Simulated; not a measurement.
# Mg4In4, PBE: a self-consistent calculation at fixed positions

Program: an electronic-structure code (development build), plane waves with its own PAW datasets. The cell is strained, with displaced atoms. It was generated, and needn't be a real material.

## Input

Lengths are in Å, energies in eV and positions fractional. Keys for the starting density, mixing and convergence are left out.

```yaml
crystal:
  lattice:
    - [4.479773, -0.010452, 0.055932]
    - [-0.010452, 4.528406, -0.008494]
    - [0.107272, -0.01629, 8.65237]
  atoms:
    - { symbol: Mg, position: [0.997914, 0.505009, 0.208532] }
    - { symbol: Mg, position: [0.974845, 0.535481, 0.753773] }
    - { symbol: Mg, position: [0.524959, 0.042439, 0.26274] }
    - { symbol: Mg, position: [0.48154, 0.054584, 0.747491] }
    - { symbol: In, position: [0.001158, 0.954031, 0.014307] }
    - { symbol: In, position: [0.02165, 0.987567, 0.506876] }
    - { symbol: In, position: [0.583781, 0.515638, 0.030289] }
    - { symbol: In, position: [0.513101, 0.522554, 0.534118] }
kpoints:
  mp_grid: { grid: [4, 4, 2], shift: [0.0, 0.0, 0.0] }
magnetization:
  spin_polarized: false
scf:
  occupations: { method: fermi_dirac }
  lower_state_search: "off"
hamiltonian:
  pseudopotentials: { kind: paw }
  xc: pbe
basis:
  ecutwfc: 420
```

## Result

- Free energy: -30085.4816 eV per cell, -3760.6852 eV per atom (its zero depends on the PAW datasets)
- Energy extrapolated to zero smearing: -30085.4111 eV per cell
- Valence electrons: 92
- k-points at the start of the run: 20
- Spin: not polarised

Electrons near each atom are the smooth valence density's integral over a sphere (radii in Å: Mg 1.40, In 1.40). The spheres may overlap, only waves up to 11 Å⁻¹ are summed, and the values aren't ionic charges.

| Atom | Electrons |
|---|---|
| Mg 1 | 9.10 |
| Mg 2 | 8.96 |
| Mg 3 | 8.90 |
| Mg 4 | 8.92 |
| In 5 | 11.62 |
| In 6 | 11.50 |
| In 7 | 11.67 |
| In 8 | 11.53 |

Long-wave Fourier components of the smooth valence density, as the integral over the cell of the density times exp(-iG·r), in electrons:

| h k l | d, Å | Re | Im |
|---|---|---|---|
| 0 0 1 | 8.650 | 1.79 | 0.06 |
| 0 1 0 | 4.528 | -0.88 | 3.10 |
| 1 0 0 | 4.479 | 1.35 | 6.14 |
| 0 0 2 | 4.325 | 5.81 | -13.0 |
| 1 0 1 | 4.018 | 6.03 | 4.25 |
| 0 1 -1 | 4.018 | -2.62 | 2.71 |
| 0 1 1 | 4.006 | -4.30 | 1.00 |
| 1 0 -1 | 3.938 | 2.42 | 5.77 |
| 1 -1 0 | 3.192 | 2.98 | -14.0 |
| 1 1 0 | 3.177 | 1.69 | 0.53 |
| 1 0 2 | 3.151 | 4.38 | 1.16 |
| 0 1 -2 | 3.134 | -0.95 | -1.26 |
| 0 1 2 | 3.122 | 1.95 | 15.3 |
| 1 0 -2 | 3.073 | 1.44 | 2.06 |

This state isn't known to be the ground state.
